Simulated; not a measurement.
# Hg12As6Sc9Ag9, a composed functional: a self-consistent calculation at fixed positions

Program: an electronic-structure code (development build), plane waves with its own PAW datasets. The cell is a stack of two films. It was generated, and needn't be a real material.

## Input

Lengths are in Å, energies in eV and positions fractional. Keys for the starting density, mixing and convergence are left out.

```yaml
crystal:
  lattice:
    - [3.372113, -0.017611, -0.025808]
    - [-0.024649, 4.689669, -0.011453]
    - [-0.358465, -0.113655, 47.022608]
  atoms:
    - { symbol: Hg, position: [0.423833, 0.535046, 0.017288] }
    - { symbol: Hg, position: [0.437042, 0.023886, 0.101609] }
    - { symbol: Hg, position: [0.43756, 0.481983, 0.193228] }
    - { symbol: Hg, position: [0.413602, 0.034902, 0.280496] }
    - { symbol: Hg, position: [0.428924, 0.512892, 0.369326] }
    - { symbol: Hg, position: [0.416966, 0.984222, 0.454445] }
    - { symbol: Hg, position: [0.528938, 0.999535, 0.04424] }
    - { symbol: Hg, position: [0.556094, 0.503066, 0.133597] }
    - { symbol: Hg, position: [0.467273, 0.976089, 0.221243] }
    - { symbol: Hg, position: [0.518471, 0.510574, 0.307326] }
    - { symbol: Hg, position: [0.524775, 0.031424, 0.400632] }
    - { symbol: Hg, position: [0.507493, 0.515437, 0.489276] }
    - { symbol: As, position: [0.955833, 0.553299, 0.073169] }
    - { symbol: As, position: [0.000179, 0.026833, 0.160953] }
    - { symbol: As, position: [0.96148, 0.548687, 0.252983] }
    - { symbol: As, position: [0.973235, 0.992146, 0.342409] }
    - { symbol: As, position: [0.942973, 0.501116, 0.429579] }
    - { symbol: As, position: [0.994592, 0.999555, 0.514626] }
    - { symbol: Sc, position: [0.065893, 0.046375, 0.564515] }
    - { symbol: Sc, position: [0.080603, 0.575147, 0.616139] }
    - { symbol: Sc, position: [0.027227, 0.103966, 0.664362] }
    - { symbol: Sc, position: [0.019964, 0.590434, 0.713289] }
    - { symbol: Sc, position: [0.070538, 0.075826, 0.761649] }
    - { symbol: Sc, position: [0.056053, 0.567448, 0.817525] }
    - { symbol: Sc, position: [0.074441, 0.042455, 0.86698] }
    - { symbol: Sc, position: [0.050038, 0.606529, 0.912782] }
    - { symbol: Sc, position: [0.043991, 0.101776, 0.961862] }
    - { symbol: Ag, position: [0.514627, 0.606181, 0.568242] }
    - { symbol: Ag, position: [0.587371, 0.074342, 0.61504] }
    - { symbol: Ag, position: [0.565995, 0.547605, 0.668103] }
    - { symbol: Ag, position: [0.555907, 0.089573, 0.714338] }
    - { symbol: Ag, position: [0.537098, 0.551489, 0.76468] }
    - { symbol: Ag, position: [0.580891, 0.051633, 0.814291] }
    - { symbol: Ag, position: [0.563809, 0.609169, 0.864748] }
    - { symbol: Ag, position: [0.59117, 0.113859, 0.910897] }
    - { symbol: Ag, position: [0.561119, 0.570728, 0.966504] }
kpoints:
  mp_grid: { grid: [5, 4, 1], shift: [0.0, 0.5, 0.5] }
magnetization:
  spin_polarized: false
scf:
  occupations: { method: fermi_dirac, width: 0.0366 }
  lower_state_search: "off"
hamiltonian:
  pseudopotentials: { kind: paw }
  xc: { exchange: r2scan, correlation: pbe }
basis:
  ecutwfc: 500
```

## Result

- Free energy: -282785.2323 eV per cell, -7855.1453 eV per atom (its zero depends on the PAW datasets)
- Energy extrapolated to zero smearing: -282785.1948 eV per cell
- Valence electrons: 600
- k-points at the start of the run: 10
- Spin: not polarised

Electrons near each atom are the smooth valence density's integral over a sphere (radii in Å: Hg 1.40, As 1.40, Sc 1.40, Ag 1.40). The spheres may overlap, only waves up to 11 Å⁻¹ are summed, and the values aren't ionic charges.

| Atom | Electrons |
|---|---|
| Hg 1 | 18.76 |
| Hg 2 | 18.62 |
| Hg 3 | 18.63 |
| Hg 4 | 18.65 |
| Hg 5 | 18.57 |
| Hg 6 | 18.63 |
| Hg 7 | 18.68 |
| Hg 8 | 18.59 |
| Hg 9 | 18.64 |
| Hg 10 | 18.63 |
| Hg 11 | 18.66 |
| Hg 12 | 18.52 |
| As 13 | 13.77 |
| As 14 | 13.73 |
| As 15 | 13.77 |
| As 16 | 13.71 |
| As 17 | 13.77 |
| As 18 | 13.98 |
| Sc 19 | 9.70 |
| Sc 20 | 9.52 |
| Sc 21 | 9.58 |
| Sc 22 | 9.58 |
| Sc 23 | 9.50 |
| Sc 24 | 9.49 |
| Sc 25 | 9.65 |
| Sc 26 | 9.54 |
| Sc 27 | 9.40 |
| Ag 28 | 18.21 |
| Ag 29 | 18.30 |
| Ag 30 | 18.36 |
| Ag 31 | 18.33 |
| Ag 32 | 18.25 |
| Ag 33 | 18.23 |
| Ag 34 | 18.38 |
| Ag 35 | 18.36 |
| Ag 36 | 18.31 |

Long-wave Fourier components of the smooth valence density, as its integral over the cell times exp(-iG·r), in electrons:

| h k l | d, Å | Re | Im |
|---|---|---|---|
| 0 0 1 | 47.018 | 1.31 | -6.94 |
| 0 0 2 | 23.509 | -11.3 | 2.16 |
| 0 0 3 | 15.673 | 1.31 | -7.54 |
| 0 0 4 | 11.755 | -10.8 | 5.85 |
| 0 0 5 | 9.404 | -4.44 | -16.1 |
| 0 0 6 | 7.836 | -12.6 | -0.17 |
| 0 0 7 | 6.717 | 4.42 | -12.0 |
| 0 0 8 | 5.877 | -2.93 | 3.53 |
| 0 0 9 | 5.224 | -9.07 | -11.6 |
| 0 0 10 | 4.702 | 10.0 | 12.5 |
| 0 1 0 | 4.689 | -5.91 | 11.2 |
| 0 1 -1 | 4.669 | -15.0 | 2.41 |
| 0 1 1 | 4.664 | -11.8 | 1.05 |
| 0 1 -2 | 4.603 | -0.66 | 10.6 |

This state isn't known to be the ground state.
